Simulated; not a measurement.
# InSiTe3, r2SCAN: a self-consistent calculation at fixed positions

Program: an electronic-structure code (development build), plane waves with its own PAW datasets. The cell is strained, with displaced atoms. It was generated, and needn't be a real material.

## Input

Lengths are in Å, energies in eV and positions fractional. Keys for the starting density, mixing and convergence are left out.

```yaml
crystal:
  lattice:
    - [3.405507, 6.025305, 0.014688]
    - [-3.556602, 6.11254, -0.058403]
    - [0.073704, -0.025451, 7.037664]
  atoms:
    - { symbol: In, position: [0.341401, 0.316525, 0.488409] }
    - { symbol: Si, position: [0.011896, 0.991174, 0.344009] }
    - { symbol: Te, position: [0.000389, 0.658727, 0.226309] }
    - { symbol: Te, position: [0.336694, 0.995738, 0.227223] }
    - { symbol: Te, position: [0.655673, 0.356866, 0.216793] }
kpoints:
  mp_grid: { grid: [3, 3, 3], shift: [0.5, 0.5, 0.0] }
magnetization:
  spin_polarized: false
scf:
  occupations: { method: fermi_dirac }
  lower_state_search: "off"
hamiltonian:
  pseudopotentials: { kind: paw }
  xc: r2scan
basis:
  ecutwfc: 500
```

## Result

- Free energy: -27233.6221 eV per cell, -5446.7244 eV per atom (its zero depends on the PAW datasets)
- Energy extrapolated to zero smearing: -27233.5437 eV per cell
- Valence electrons: 65
- k-points at the start of the run: 14
- Spin: not polarised

Electrons near each atom are the smooth valence density's integral over a sphere (radii in Å: In 1.40, Si 1.40, Te 1.40). The spheres may overlap, only waves up to 11 Å⁻¹ are summed, and the values aren't ionic charges.

| Atom | Electrons |
|---|---|
| In 1 | 11.32 |
| Si 2 | 3.17 |
| Te 3 | 14.04 |
| Te 4 | 14.11 |
| Te 5 | 13.99 |

Long-wave Fourier components of the smooth valence density, as the integral over the cell of the density times exp(-iG·r), in electrons:

| h k l | d, Å | Re | Im |
|---|---|---|---|
| 0 0 1 | 7.036 | -6.03 | -45.7 |
| 0 1 0 | 6.103 | -3.98 | -8.78 |
| 1 1 0 | 6.067 | -3.74 | 7.72 |
| 1 0 0 | 5.973 | -4.26 | -9.75 |
| 0 1 -1 | 4.661 | 1.48 | 8.22 |
| 1 1 -1 | 4.611 | 5.72 | -7.55 |
| 1 0 1 | 4.587 | 2.53 | 8.42 |
| 1 1 1 | 4.580 | 4.21 | -9.24 |
| 0 1 1 | 4.562 | 2.67 | 8.88 |
| 1 0 -1 | 4.521 | 4.90 | 9.50 |
| 1 2 0 | 3.535 | -6.74 | -25.5 |
| 0 0 2 | 3.518 | -22.3 | -7.66 |
| 1 -1 0 | 3.480 | -4.80 | -29.3 |
| 2 1 0 | 3.460 | -6.04 | 27.1 |

This state isn't known to be the ground state.
